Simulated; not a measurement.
# LaRb3O8V2, LDA: a self-consistent calculation at fixed positions

Program: an electronic-structure code (development build), plane waves with its own PAW datasets. The cell is a known structure type with other elements put in, at an estimated volume. It was generated, and needn't be a real material.

## Input

Lengths are in Å, energies in eV and positions fractional. Keys for the starting density, mixing and convergence are left out.

```yaml
crystal:
  lattice:
    - [6.01755892, 0.0, 0.0]
    - [-3.00877896, 5.21136299, 0.0]
    - [0.0, 0.0, 7.79129526]
  atoms:
    - { symbol: La, position: [0.0, 0.0, 0.5], spin: 0.0 }
    - { symbol: Rb, position: [0.6667, 0.3333, 0.7032], spin: 0.0 }
    - { symbol: Rb, position: [0.3333, 0.6667, 0.2968], spin: 0.0 }
    - { symbol: O, position: [0.6667, 0.3333, 0.0409], spin: 0.0 }
    - { symbol: O, position: [0.3333, 0.6667, 0.9591], spin: 0.0 }
    - { symbol: V, position: [0.6667, 0.3333, 0.2531], spin: 2.0 }
    - { symbol: V, position: [0.3333, 0.6667, 0.7469], spin: 2.0 }
    - { symbol: Rb, position: [0.0, 0.0, 0.0], spin: 0.0 }
    - { symbol: O, position: [0.1732, 0.3463, 0.6717], spin: 0.0 }
    - { symbol: O, position: [0.6537, 0.8269, 0.6717], spin: 0.0 }
    - { symbol: O, position: [0.1731, 0.8268, 0.6717], spin: 0.0 }
    - { symbol: O, position: [0.3463, 0.1732, 0.3283], spin: 0.0 }
    - { symbol: O, position: [0.8269, 0.6537, 0.3283], spin: 0.0 }
    - { symbol: O, position: [0.8268, 0.1731, 0.3283], spin: 0.0 }
kpoints:
  mp_grid: { grid: [4, 4, 3], shift: [0.0, 0.0, 0.0] }
magnetization:
  spin_polarized: true
scf:
  occupations: { method: fermi_dirac }
hamiltonian:
  pseudopotentials: { kind: paw }
  xc: lda
basis:
  ecutwfc: 420
```

## Result

- Free energy: -25766.5910 eV per cell, -1840.4708 eV per atom (its zero depends on the PAW datasets)
- Energy extrapolated to zero smearing: -25766.5910 eV per cell
- Valence electrons: 112
- k-points at the start of the run: 17
- Spin: collinear, with every site's spin moment under 0.01 μB

Electrons near each atom are the smooth valence density's integral over a sphere (radii in Å: La 1.40, Rb 1.40, O 0.95, V 1.40). The spheres may overlap, only waves up to 11 Å⁻¹ are summed, and the values aren't ionic charges.

| Atom | Electrons |
|---|---|
| La 1 | 8.61 |
| Rb 2 | 7.48 |
| Rb 3 | 7.48 |
| O 4 | 5.66 |
| O 5 | 5.66 |
| V 6 | 14.55 |
| V 7 | 14.55 |
| Rb 8 | 7.43 |
| O 9 | 5.69 |
| O 10 | 5.69 |
| O 11 | 5.69 |
| O 12 | 5.69 |
| O 13 | 5.69 |
| O 14 | 5.69 |

Long-wave Fourier components of the smooth valence density, as its integral over the cell times exp(-iG·r), in electrons:

| h k l | d, Å | Re | Im |
|---|---|---|---|
| 0 0 1 | 7.791 | -11.6 | 0.00 |
| 0 1 0 | 5.211 | -4.76 | 0.00 |
| 1 0 0 | 5.211 | -4.76 | 0.00 |
| 1 -1 0 | 5.211 | -4.78 | 0.00 |
| 0 1 1 | 4.332 | -24.4 | 0.00 |
| 0 1 -1 | 4.332 | 13.1 | 0.00 |
| 1 0 1 | 4.332 | 13.1 | 0.00 |
| 1 0 -1 | 4.332 | -24.4 | 0.00 |
| 1 -1 1 | 4.332 | -24.4 | 0.00 |
| 1 -1 -1 | 4.332 | 13.1 | 0.00 |
| 0 0 2 | 3.896 | -25.0 | 0.00 |
| 0 1 2 | 3.120 | 14.6 | 0.00 |
| 0 1 -2 | 3.120 | 15.2 | 0.00 |
| 1 0 2 | 3.120 | 15.2 | 0.00 |

This state isn't known to be the ground state.
